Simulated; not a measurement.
# LiCs2F6Ga, PBE: a self-consistent calculation at fixed positions

Program: an electronic-structure code (development build), plane waves with its own PAW datasets. The cell is strained, with displaced atoms. It was generated, and needn't be a real material.

## Input

Lengths are in Å, energies in eV and positions fractional. Keys for the starting density, mixing and convergence are left out.

```yaml
crystal:
  lattice:
    - [3.188615, 5.492135, 0.011903]
    - [-3.157478, 5.474158, 0.007775]
    - [0.003359, 0.009247, 5.183522]
  atoms:
    - { symbol: Li, position: [0.000924, 0.001076, 0.491034] }
    - { symbol: Cs, position: [0.339492, 0.331263, 0.283779] }
    - { symbol: Cs, position: [0.66135, 0.66562, 0.719007] }
    - { symbol: F, position: [0.123804, 0.138692, 0.76029] }
    - { symbol: F, position: [0.693502, 0.164828, 0.770628] }
    - { symbol: F, position: [0.121023, 0.735978, 0.766727] }
    - { symbol: F, position: [0.289403, 0.849591, 0.231317] }
    - { symbol: F, position: [0.860896, 0.856653, 0.247813] }
    - { symbol: F, position: [0.852779, 0.288346, 0.208514] }
    - { symbol: Ga, position: [0.003185, 0.983079, 0.014432] }
kpoints:
  mp_grid: { grid: [3, 4, 4], shift: [0.5, 0.0, 0.5] }
magnetization:
  spin_polarized: false
scf:
  occupations: { method: gaussian, width: 0.0148 }
  lower_state_search: "off"
hamiltonian:
  pseudopotentials: { kind: paw }
  xc: pbe
basis:
  ecutwfc: 420
```

## Result

- Free energy: -20190.6538 eV per cell, -2019.0654 eV per atom (its zero depends on the PAW datasets)
- Energy extrapolated to zero smearing: -20190.6538 eV per cell
- Valence electrons: 76
- k-points at the start of the run: 24
- Spin: not polarised

Electrons near each atom are the smooth valence density's integral over a sphere (radii in Å: Li 1.40, Cs 1.40, F 0.96, Ga 1.40). The spheres may overlap, only waves up to 11 Å⁻¹ are summed, and the values aren't ionic charges.

| Atom | Electrons |
|---|---|
| Li 1 | 3.34 |
| Cs 2 | 6.67 |
| Cs 3 | 6.67 |
| F 4 | 6.70 |
| F 5 | 6.68 |
| F 6 | 6.72 |
| F 7 | 6.70 |
| F 8 | 6.71 |
| F 9 | 6.70 |
| Ga 10 | 12.84 |

Long-wave Fourier components of the smooth valence density, as its integral over the cell times exp(-iG·r), in electrons:

| h k l | d, Å | Re | Im |
|---|---|---|---|
| 1 0 0 | 5.506 | 20.7 | 0.77 |
| 1 1 0 | 5.483 | 22.5 | 0.87 |
| 0 1 0 | 5.479 | 20.8 | 0.96 |
| 0 0 1 | 5.184 | 10.7 | -0.85 |
| 1 0 1 | 3.780 | 8.96 | 0.16 |
| 1 1 1 | 3.773 | 11.8 | -0.39 |
| 1 0 -1 | 3.769 | 11.0 | 0.89 |
| 0 1 1 | 3.767 | 9.74 | -0.61 |
| 0 1 -1 | 3.764 | 8.74 | 0.39 |
| 1 1 -1 | 3.760 | 9.86 | 0.08 |
| 2 1 0 | 3.175 | 9.20 | -0.09 |
| 1 -1 0 | 3.173 | 8.63 | -3.45 |
| 1 2 0 | 3.160 | 9.26 | 1.34 |
| 2 0 0 | 2.753 | -2.47 | -1.59 |

This state isn't known to be the ground state.
